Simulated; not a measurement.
# Si4Os4B, revPBE: a self-consistent calculation at fixed positions

Program: an electronic-structure code (development build), plane waves with its own PAW datasets. The cell is a crystal's, with a point defect. It was generated, and needn't be a real material.

## Input

Lengths are in Å, energies in eV and positions fractional. Keys for the starting density, mixing and convergence are left out.

```yaml
crystal:
  lattice:
    - [4.896139, -0.009369, -0.030462]
    - [-0.009369, 4.944524, 0.025806]
    - [-0.030462, 0.025806, 4.925649]
  atoms:
    - { symbol: Si, position: [0.853178, 0.826887, 0.824353] }
    - { symbol: Si, position: [0.63855, 0.179313, 0.299866] }
    - { symbol: Si, position: [0.313028, 0.63918, 0.166877] }
    - { symbol: Si, position: [0.1482, 0.327895, 0.652241] }
    - { symbol: Os, position: [0.134431, 0.110631, 0.129181] }
    - { symbol: Os, position: [0.373642, 0.87165, 0.629242] }
    - { symbol: Os, position: [0.644575, 0.36185, 0.88157] }
    - { symbol: Os, position: [0.871974, 0.638808, 0.407281] }
    - { symbol: B, position: [0.032184, 0.620154, 0.951602] }
kpoints:
  mp_grid: { grid: [4, 4, 4], shift: [0.5, 0.0, 0.5] }
magnetization:
  spin_polarized: false
scf:
  occupations: { method: fermi_dirac }
  lower_state_search: "off"
hamiltonian:
  pseudopotentials: { kind: paw }
  xc: revpbe
basis:
  ecutwfc: 420
```

## Result

- Free energy: -48277.5321 eV per cell, -5364.1702 eV per atom (its zero depends on the PAW datasets)
- Energy extrapolated to zero smearing: -48277.4181 eV per cell
- Valence electrons: 83
- k-points at the start of the run: 32
- Spin: not polarised

Electrons near each atom are the smooth valence density's integral over a sphere (radii in Å: Si 1.40, Os 1.40, B 1.15). The spheres may overlap, only waves up to 11 Å⁻¹ are summed, and the values aren't ionic charges.

| Atom | Electrons |
|---|---|
| Si 1 | 4.89 |
| Si 2 | 3.81 |
| Si 3 | 4.21 |
| Si 4 | 3.83 |
| Os 5 | 14.99 |
| Os 6 | 14.89 |
| Os 7 | 15.09 |
| Os 8 | 15.15 |
| B 9 | 3.93 |

Long-wave Fourier components of the smooth valence density, as its integral over the cell times exp(-iG·r), in electrons:

| h k l | d, Å | Re | Im |
|---|---|---|---|
| 0 1 0 | 4.944 | -0.02 | 2.39 |
| 0 0 1 | 4.925 | 1.11 | 2.08 |
| 1 0 0 | 4.896 | 3.23 | -0.22 |
| 0 1 1 | 3.508 | -1.39 | -20.4 |
| 1 0 -1 | 3.494 | 2.46 | 14.5 |
| 1 -1 0 | 3.485 | -2.69 | -21.0 |
| 1 1 0 | 3.472 | -0.46 | -16.0 |
| 0 1 -1 | 3.471 | 1.35 | -17.2 |
| 1 0 1 | 3.451 | -1.27 | -15.7 |
| 1 -1 -1 | 2.867 | 8.65 | 11.2 |
| 1 1 -1 | 2.840 | 12.9 | -7.16 |
| 1 1 1 | 2.836 | 13.9 | 8.71 |
| 1 -1 1 | 2.824 | 8.95 | -12.7 |
| 0 2 0 | 2.472 | -2.42 | -1.15 |

This state isn't known to be the ground state.
